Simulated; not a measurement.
# AuInLi4Pd4, PBE: a self-consistent calculation at fixed positions

Program: an electronic-structure code (development build), plane waves with its own PAW datasets. The cell is a stack of two films. It was generated, and needn't be a real material.

## Input

Lengths are in Å, energies in eV and positions fractional. Keys for the starting density, mixing and convergence are left out.

```yaml
crystal:
  lattice:
    - [3.23819, -0.117798, -0.002624]
    - [0.752762, 2.799405, 0.100098]
    - [-0.013081, 0.541007, 15.834586]
  atoms:
    - { symbol: Au, position: [0.621058, 0.773281, 0.068327] }
    - { symbol: In, position: [0.952368, 0.107244, 0.20493] }
    - { symbol: Li, position: [0.493977, 0.169698, 0.42469] }
    - { symbol: Li, position: [0.499625, 0.169954, 0.601329] }
    - { symbol: Li, position: [0.499627, 0.158043, 0.777212] }
    - { symbol: Li, position: [0.49292, 0.180695, 0.955615] }
    - { symbol: Pd, position: [0.998429, 0.679516, 0.334879] }
    - { symbol: Pd, position: [0.006074, 0.669153, 0.512511] }
    - { symbol: Pd, position: [0.010196, 0.666402, 0.68939] }
    - { symbol: Pd, position: [0.013788, 0.657185, 0.866602] }
kpoints:
  mp_grid: { grid: [6, 6, 2], shift: [0.0, 0.0, 0.0] }
magnetization:
  spin_polarized: false
scf:
  occupations: { method: fermi_dirac }
  lower_state_search: "off"
hamiltonian:
  pseudopotentials: { kind: paw }
  xc: pbe
basis:
  ecutwfc: 420
```

## Result

- Free energy: -47458.5573 eV per cell, -4745.8557 eV per atom (its zero depends on the PAW datasets)
- Energy extrapolated to zero smearing: -47458.5131 eV per cell
- Valence electrons: 116
- k-points at the start of the run: 40
- Spin: not polarised

Electrons near each atom are the smooth valence density's integral over a sphere (radii in Å: Au 1.40, In 1.40, Li 1.40, Pd 1.40). The spheres may overlap, only waves up to 11 Å⁻¹ are summed, and the values aren't ionic charges.

| Atom | Electrons |
|---|---|
| Au 1 | 17.89 |
| In 2 | 11.75 |
| Li 3 | 3.46 |
| Li 4 | 3.49 |
| Li 5 | 3.47 |
| Li 6 | 3.88 |
| Pd 7 | 17.44 |
| Pd 8 | 17.30 |
| Pd 9 | 17.30 |
| Pd 10 | 17.27 |

Long-wave Fourier components of the smooth valence density, as its integral over the cell times exp(-iG·r), in electrons:

| h k l | d, Å | Re | Im |
|---|---|---|---|
| 0 0 1 | 15.805 | -2.55 | -0.09 |
| 0 0 2 | 7.903 | -1.76 | -0.46 |
| 0 0 3 | 5.268 | -0.55 | -3.05 |
| 0 0 4 | 3.951 | -5.11 | -9.46 |
| 0 0 5 | 3.161 | -28.1 | -8.87 |
| 1 0 0 | 3.157 | 39.4 | 8.41 |
| 1 0 -1 | 3.107 | -26.6 | 3.77 |
| 1 0 1 | 3.085 | -11.9 | 12.5 |
| 1 0 -2 | 2.951 | -24.3 | -9.51 |
| 1 0 2 | 2.913 | -8.96 | 16.1 |
| 0 1 0 | 2.820 | -11.1 | 38.6 |
| 0 1 1 | 2.810 | 2.78 | -13.2 |
| 0 1 -1 | 2.743 | 13.2 | 7.97 |
| 1 0 -3 | 2.731 | -12.5 | -15.1 |

This state isn't known to be the ground state.
